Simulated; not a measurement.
# Ga4Sr4Sn4, PBEsol with spin-orbit coupling: a self-consistent calculation at fixed positions

Program: an electronic-structure code (development build), plane waves with its own PAW datasets. The cell is strained, with displaced atoms. It was generated, and needn't be a real material.

## Input

Lengths are in Å, energies in eV and positions fractional. Keys for the starting density, mixing and convergence are left out.

```yaml
crystal:
  lattice:
    - [4.580711, 0.050699, 0.086205]
    - [-2.246449, 4.063611, -0.039915]
    - [0.353455, 0.015091, 19.476935]
  atoms:
    - { symbol: Ga, position: [0.358001, 0.714733, 0.155896] }
    - { symbol: Ga, position: [0.607529, 0.376193, 0.66704] }
    - { symbol: Ga, position: [0.318013, 0.679643, 0.344036] }
    - { symbol: Ga, position: [0.698721, 0.326685, 0.831196] }
    - { symbol: Sr, position: [0.96862, 0.977065, 0.994085] }
    - { symbol: Sr, position: [0.931081, 0.932134, 0.497204] }
    - { symbol: Sn, position: [0.253855, 0.642384, 0.612708] }
    - { symbol: Sn, position: [0.646111, 0.340019, 0.102591] }
    - { symbol: Sn, position: [0.345227, 0.686354, 0.873663] }
    - { symbol: Sn, position: [0.86167, 0.450859, 0.390917] }
    - { symbol: Sr, position: [0.927846, 0.001825, 0.245489] }
    - { symbol: Sr, position: [0.971913, 0.901955, 0.746848] }
kpoints:
  mp_grid: { grid: [5, 5, 1], shift: [0.5, 0.0, 0.5] }
magnetization:
  noncollinear: true
  spin_orbit: true
scf:
  occupations: { method: fermi_dirac, width: 0.0899 }
hamiltonian:
  pseudopotentials: { kind: paw_fr }
  xc: pbesol
basis:
  ecutwfc: 420
```

## Result

- Free energy: -52753.9330 eV per cell, -4396.1611 eV per atom (its zero depends on the PAW datasets)
- Energy extrapolated to zero smearing: -52753.8739 eV per cell
- Valence electrons: 148
- k-points at the start of the run: 13
- Spin: spinor wavefunctions, with every site's spin moment under 0.01 μB

Electrons near each atom are the smooth valence density's integral over a sphere (radii in Å: Ga 1.40, Sr 1.40, Sn 1.40). The spheres may overlap, only waves up to 11 Å⁻¹ are summed, and the values aren't ionic charges.

| Atom | Electrons |
|---|---|
| Ga 1 | 11.91 |
| Ga 2 | 11.96 |
| Ga 3 | 12.45 |
| Ga 4 | 11.94 |
| Sr 5 | 7.98 |
| Sr 6 | 8.03 |
| Sn 7 | 12.28 |
| Sn 8 | 12.28 |
| Sn 9 | 12.29 |
| Sn 10 | 12.72 |
| Sr 11 | 8.02 |
| Sr 12 | 8.16 |

Long-wave Fourier components of the smooth valence density, as its integral over the cell times exp(-iG·r), in electrons:

| h k l | d, Å | Re | Im |
|---|---|---|---|
| 0 0 1 | 19.467 | -0.51 | 2.99 |
| 0 0 2 | 9.733 | -14.2 | 0.37 |
| 0 0 3 | 6.489 | -1.27 | -8.38 |
| 0 0 4 | 4.867 | -39.7 | -2.70 |
| 0 1 0 | 4.088 | -21.8 | 15.8 |
| 1 0 0 | 4.032 | -4.76 | 3.65 |
| 0 1 1 | 4.002 | 16.4 | -9.66 |
| 0 1 -1 | 4.000 | -0.02 | -2.43 |
| 1 0 1 | 3.974 | -17.1 | -1.65 |
| 1 -1 0 | 3.958 | -21.3 | -1.09 |
| 1 0 -1 | 3.922 | -6.86 | 8.10 |
| 1 -1 1 | 3.902 | 16.7 | 4.09 |
| 0 0 5 | 3.893 | 2.75 | -4.03 |
| 1 -1 -1 | 3.855 | -12.9 | -4.81 |

This state isn't known to be the ground state.
